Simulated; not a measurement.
# PBO4, PBE: a self-consistent calculation at fixed positions

Program: an electronic-structure code (development build), plane waves with its own PAW datasets. The cell is strained, with displaced atoms. It was generated, and needn't be a real material.

## Input

Lengths are in Å, energies in eV and positions fractional. Keys for the starting density, mixing and convergence are left out.

```yaml
crystal:
  lattice:
    - [0.143928, 4.376345, -0.019846]
    - [4.535684, 0.143928, -0.005686]
    - [2.344164, 2.275346, -3.218724]
  atoms:
    - { symbol: P, position: [0.995462, 0.00357, 0.003277] }
    - { symbol: B, position: [0.767429, 0.245359, 0.495651] }
    - { symbol: O, position: [0.394762, 0.273509, 0.73894] }
    - { symbol: O, position: [0.73194, 0.142924, 0.257473] }
    - { symbol: O, position: [0.868158, 0.994667, 0.738103] }
    - { symbol: O, position: [0.005518, 0.621467, 0.250785] }
kpoints:
  mp_grid: { grid: [5, 5, 6], shift: [0.0, 0.5, 0.5] }
magnetization:
  spin_polarized: false
scf:
  occupations: { method: fermi_dirac }
  lower_state_search: "off"
hamiltonian:
  pseudopotentials: { kind: paw }
  xc: pbe
basis:
  ecutwfc: 420
```

## Result

- Free energy: -3184.7041 eV per cell, -530.7840 eV per atom (its zero depends on the PAW datasets)
- Energy extrapolated to zero smearing: -3184.7041 eV per cell
- Valence electrons: 32
- k-points at the start of the run: 75
- Spin: not polarised

Electrons near each atom are the smooth valence density's integral over a sphere (radii in Å: P 1.39, B 1.15, O 0.95). The spheres may overlap, only waves up to 11 Å⁻¹ are summed, and the values aren't ionic charges.

| Atom | Electrons |
|---|---|
| P 1 | 9.27 |
| B 2 | 5.32 |
| O 3 | 5.98 |
| O 4 | 6.02 |
| O 5 | 6.06 |
| O 6 | 6.05 |

Long-wave Fourier components of the smooth valence density, as its integral over the cell times exp(-iG·r), in electrons:

| h k l | d, Å | Re | Im |
|---|---|---|---|
| 0 1 1 | 3.703 | 5.91 | 6.60 |
| 0 1 0 | 3.695 | 5.91 | -6.71 |
| 1 0 1 | 3.626 | 6.11 | -6.65 |
| 1 0 0 | 3.595 | 5.98 | 6.75 |
| 1 1 1 | 3.251 | -0.67 | 0.01 |
| 0 0 1 | 3.206 | -0.41 | -0.07 |
| 1 -1 0 | 3.048 | -0.35 | -0.29 |
| 1 1 2 | 2.292 | 1.32 | -11.0 |
| 1 1 0 | 2.273 | 1.92 | 11.0 |
| 0 2 1 | 2.264 | -6.99 | 0.92 |
| 1 -1 1 | 2.214 | 0.39 | 10.3 |
| 1 -1 -1 | 2.203 | 1.54 | -10.6 |
| 2 0 1 | 2.185 | -6.42 | -0.10 |
| 1 2 2 | 1.970 | -6.80 | -0.97 |

This state isn't known to be the ground state.
